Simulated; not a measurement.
# Hf2Te2Ge2, a composed functional: a self-consistent calculation at fixed positions

Program: an electronic-structure code (development build), plane waves with its own PAW datasets. The cell is strained, with displaced atoms. It was generated, and needn't be a real material.

## Input

Lengths are in Å, energies in eV and positions fractional. Keys for the starting density, mixing and convergence are left out.

```yaml
crystal:
  lattice:
    - [4.012276, 0.008434, 0.005989]
    - [0.008434, 3.94706, -0.020937]
    - [0.013153, -0.045985, 8.765762]
  atoms:
    - { symbol: Hf, position: [0.992139, 0.490598, 0.249703] }
    - { symbol: Hf, position: [0.513185, 0.998602, 0.757934] }
    - { symbol: Te, position: [0.013218, 0.486025, 0.628349] }
    - { symbol: Te, position: [0.499905, 0.972317, 0.384619] }
    - { symbol: Ge, position: [0.974875, 0.996087, 0.002212] }
    - { symbol: Ge, position: [0.47653, 0.492524, 0.004983] }
kpoints:
  mp_grid: { grid: [5, 5, 2], shift: [0.5, 0.5, 0.0] }
magnetization:
  spin_polarized: false
scf:
  occupations: { method: methfessel_paxton, width: 0.0207 }
  lower_state_search: "off"
hamiltonian:
  pseudopotentials: { kind: paw }
  xc: { exchange: rpw86, correlation: lda }
basis:
  ecutwfc: 420
```

## Result

- Free energy: -54661.2825 eV per cell, -9110.2138 eV per atom (its zero depends on the PAW datasets)
- Energy extrapolated to zero smearing: -54661.2826 eV per cell
- Valence electrons: 112
- k-points at the start of the run: 26
- Spin: not polarised

Electrons near each atom are the smooth valence density's integral over a sphere (radii in Å: Hf 1.40, Te 1.40, Ge 1.40). The spheres may overlap, only waves up to 11 Å⁻¹ are summed, and the values aren't ionic charges.

| Atom | Electrons |
|---|---|
| Hf 1 | 23.82 |
| Hf 2 | 23.84 |
| Te 3 | 14.31 |
| Te 4 | 14.29 |
| Ge 5 | 12.97 |
| Ge 6 | 12.97 |

Long-wave Fourier components of the smooth valence density, as its integral over the cell times exp(-iG·r), in electrons:

| h k l | d, Å | Re | Im |
|---|---|---|---|
| 0 0 1 | 8.765 | 6.44 | 0.24 |
| 0 0 2 | 4.383 | -17.9 | 0.89 |
| 1 0 0 | 4.012 | -0.02 | 1.84 |
| 0 1 0 | 3.947 | -0.08 | -0.28 |
| 1 0 1 | 3.652 | -0.32 | -22.5 |
| 1 0 -1 | 3.644 | -0.27 | 24.2 |
| 0 1 -1 | 3.613 | -0.22 | -24.8 |
| 0 1 1 | 3.585 | 1.05 | 22.7 |
| 1 0 2 | 2.964 | -2.63 | -22.3 |
| 1 0 -2 | 2.955 | -0.66 | 18.0 |
| 0 1 -2 | 2.948 | 4.05 | -19.7 |
| 0 0 3 | 2.922 | 28.4 | -2.59 |
| 0 1 2 | 2.918 | -0.90 | 21.2 |
| 1 1 0 | 2.820 | -32.4 | 1.38 |

This state isn't known to be the ground state.
